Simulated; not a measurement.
# F6Rb2KCr, r2SCAN +U: a self-consistent calculation at fixed positions

Program: an electronic-structure code (development build), plane waves with its own PAW datasets. The cell matches entry 1532268 of the Crystallography Open Database, at 0.996 times its volume per atom.

## Input

Lengths are in Å, energies in eV and positions fractional. Keys for the starting density, mixing and convergence are left out.

```yaml
crystal:
  lattice:
    - [0.0, 4.402221, 4.402221]
    - [4.402221, 0.0, 4.402221]
    - [4.402221, 4.402221, 0.0]
  atoms:
    - { symbol: F, position: [0.78, 0.22, 0.22] }
    - { symbol: F, position: [0.22, 0.78, 0.22] }
    - { symbol: F, position: [0.22, 0.78, 0.78] }
    - { symbol: F, position: [0.78, 0.22, 0.78] }
    - { symbol: F, position: [0.22, 0.22, 0.78] }
    - { symbol: F, position: [0.78, 0.78, 0.22] }
    - { symbol: Rb, position: [0.25, 0.25, 0.25] }
    - { symbol: Rb, position: [0.75, 0.75, 0.75] }
    - { symbol: K, position: [0.5, 0.5, 0.5] }
    - { symbol: Cr, position: [0.0, 0.0, 0.0], spin: 3.0 }
kpoints:
  mp_grid: { grid: [4, 4, 4], shift: [0.0, 0.0, 0.0] }
magnetization:
  spin_polarized: true
scf:
  occupations: { method: fermi_dirac, width: 0.0277 }
hamiltonian:
  pseudopotentials: { kind: paw }
  xc: r2scan
  hubbard:
    projectors: all-electron-ortho-atomic
    sites: [{ species: Cr, l: d, u: 4.29, j: 0.89 }]
    double_counting: amf
basis:
  ecutwfc: 500
```

## Result

- Free energy: -16355.4621 eV per cell, -1635.5462 eV per atom (its zero depends on the PAW datasets)
- Energy extrapolated to zero smearing: -16355.4621 eV per cell
- Valence electrons: 83
- k-points at the start of the run: 36 (the crystal's symmetry wasn't imposed)
- Spin: collinear
- Total spin moment of the cell: about 1.0 μB

Electrons near each atom are the smooth valence density's integral over a sphere (radii in Å: F 0.96, Rb 1.40, K 1.40, Cr 1.40). The spheres may overlap, only waves up to 11 Å⁻¹ are summed, and the values aren't ionic charges. The spin moments are the program's own, from other spheres that don't overlap.

| Atom | Electrons | Spin moment, μB |
|---|---|---|
| F 1 | 6.75 | 0.00 |
| F 2 | 6.75 | 0.05 |
| F 3 | 6.75 | 0.00 |
| F 4 | 6.75 | 0.05 |
| F 5 | 6.75 | 0.00 |
| F 6 | 6.75 | 0.00 |
| Rb 7 | 7.44 | 0.00 |
| Rb 8 | 7.44 | 0.00 |
| K 9 | 7.96 | 0.00 |
| Cr 10 | 14.01 | 0.76 |

Eigenvalues of the Hubbard occupation matrices (spin up; spin down):

- Cr 10 3d: 0.08 0.18 0.23 0.98 0.98; 0.08 0.08 0.20 0.25 0.98

Long-wave Fourier components of the smooth valence density, as its integral over the cell times exp(-iG·r), in electrons:

| h k l | d, Å | Re | Im |
|---|---|---|---|
| 0 0 1 | 5.083 | 11.9 | 0.00 |
| 0 1 0 | 5.083 | 11.9 | 0.00 |
| 1 0 0 | 5.083 | 11.9 | 0.00 |
| 1 1 1 | 5.083 | 11.9 | 0.00 |
| 0 1 1 | 4.402 | 19.3 | 0.00 |
| 1 0 1 | 4.402 | 19.3 | 0.00 |
| 1 1 0 | 4.402 | 19.3 | 0.00 |
| 0 1 -1 | 3.113 | 13.6 | 0.00 |
| 1 0 -1 | 3.113 | 13.6 | 0.00 |
| 1 1 2 | 3.113 | 13.6 | 0.00 |
| 1 2 1 | 3.113 | 13.6 | 0.00 |
| 1 -1 0 | 3.113 | 13.6 | 0.00 |
| 2 1 1 | 3.113 | 13.6 | 0.00 |
| 0 1 2 | 2.655 | 2.28 | 0.00 |

This state isn't known to be the ground state.
